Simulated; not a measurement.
# O6Pb2TeMg, r2SCAN: a self-consistent calculation at fixed positions

Program: an electronic-structure code (development build), plane waves with its own PAW datasets. The cell is a slab in vacuum. It was generated, and needn't be a real material.

## Input

Lengths are in Å, energies in eV and positions fractional. Keys for the starting density, mixing and convergence are left out.

```yaml
crystal:
  lattice:
    - [5.495028, 0.0, 0.0]
    - [2.75627, 4.746754, 0.0]
    - [0.0, 0.0, 12.627536]
  atoms:
    - { symbol: O, position: [0.780572, 0.322312, 0.047968] }
    - { symbol: O, position: [0.309882, 0.786895, 0.052817] }
    - { symbol: O, position: [0.45594, 0.955995, 0.219759] }
    - { symbol: O, position: [0.930336, 0.469606, 0.219412] }
    - { symbol: O, position: [0.466313, 0.466921, 0.22276] }
    - { symbol: O, position: [0.788634, 0.78864, 0.051973] }
    - { symbol: Pb, position: [0.288234, 0.289349, 0.043698] }
    - { symbol: Pb, position: [0.953858, 0.963782, 0.220317] }
    - { symbol: Te, position: [0.620266, 0.625256, 0.137049] }
    - { symbol: Mg, position: [0.290824, 0.301334, 0.318348] }
kpoints:
  mp_grid: { grid: [4, 4, 1], shift: [0.0, 0.0, 0.0] }
magnetization:
  spin_polarized: false
scf:
  occupations: { method: fermi_dirac }
  lower_state_search: "off"
hamiltonian:
  pseudopotentials: { kind: paw }
  xc: r2scan
basis:
  ecutwfc: 500
```

## Result

- Free energy: -36168.5139 eV per cell, -3616.8514 eV per atom (its zero depends on the PAW datasets)
- Energy extrapolated to zero smearing: -36168.4727 eV per cell
- Valence electrons: 90
- k-points at the start of the run: 10
- Spin: not polarised

Electrons near each atom are the smooth valence density's integral over a sphere (radii in Å: O 0.95, Pb 1.40, Te 1.40, Mg 1.40). The spheres may overlap, only waves up to 11 Å⁻¹ are summed, and the values aren't ionic charges.

| Atom | Electrons |
|---|---|
| O 1 | 5.75 |
| O 2 | 5.76 |
| O 3 | 5.81 |
| O 4 | 5.86 |
| O 5 | 5.85 |
| O 6 | 5.68 |
| Pb 7 | 11.71 |
| Pb 8 | 11.77 |
| Te 9 | 16.30 |
| Mg 10 | 9.04 |

Long-wave Fourier components of the smooth valence density, as its integral over the cell times exp(-iG·r), in electrons:

| h k l | d, Å | Re | Im |
|---|---|---|---|
| 0 0 1 | 12.627 | 41.8 | -60.3 |
| 0 0 2 | 6.314 | -11.1 | -33.6 |
| 1 1 0 | 4.760 | -6.53 | -5.51 |
| 1 0 0 | 4.752 | -8.70 | -1.21 |
| 0 1 0 | 4.747 | -8.82 | -1.61 |
| 1 1 1 | 4.454 | -4.65 | -5.94 |
| 1 1 -1 | 4.454 | 2.69 | -10.9 |
| 1 0 1 | 4.447 | -5.32 | 9.84 |
| 1 0 -1 | 4.447 | -6.35 | -0.13 |
| 0 1 1 | 4.443 | -5.42 | 9.68 |
| 0 1 -1 | 4.443 | -5.96 | -0.04 |
| 0 0 3 | 4.209 | 0.48 | -1.76 |
| 1 1 2 | 3.801 | -16.7 | -5.58 |
| 1 1 -2 | 3.801 | 10.0 | 2.88 |

This state isn't known to be the ground state.
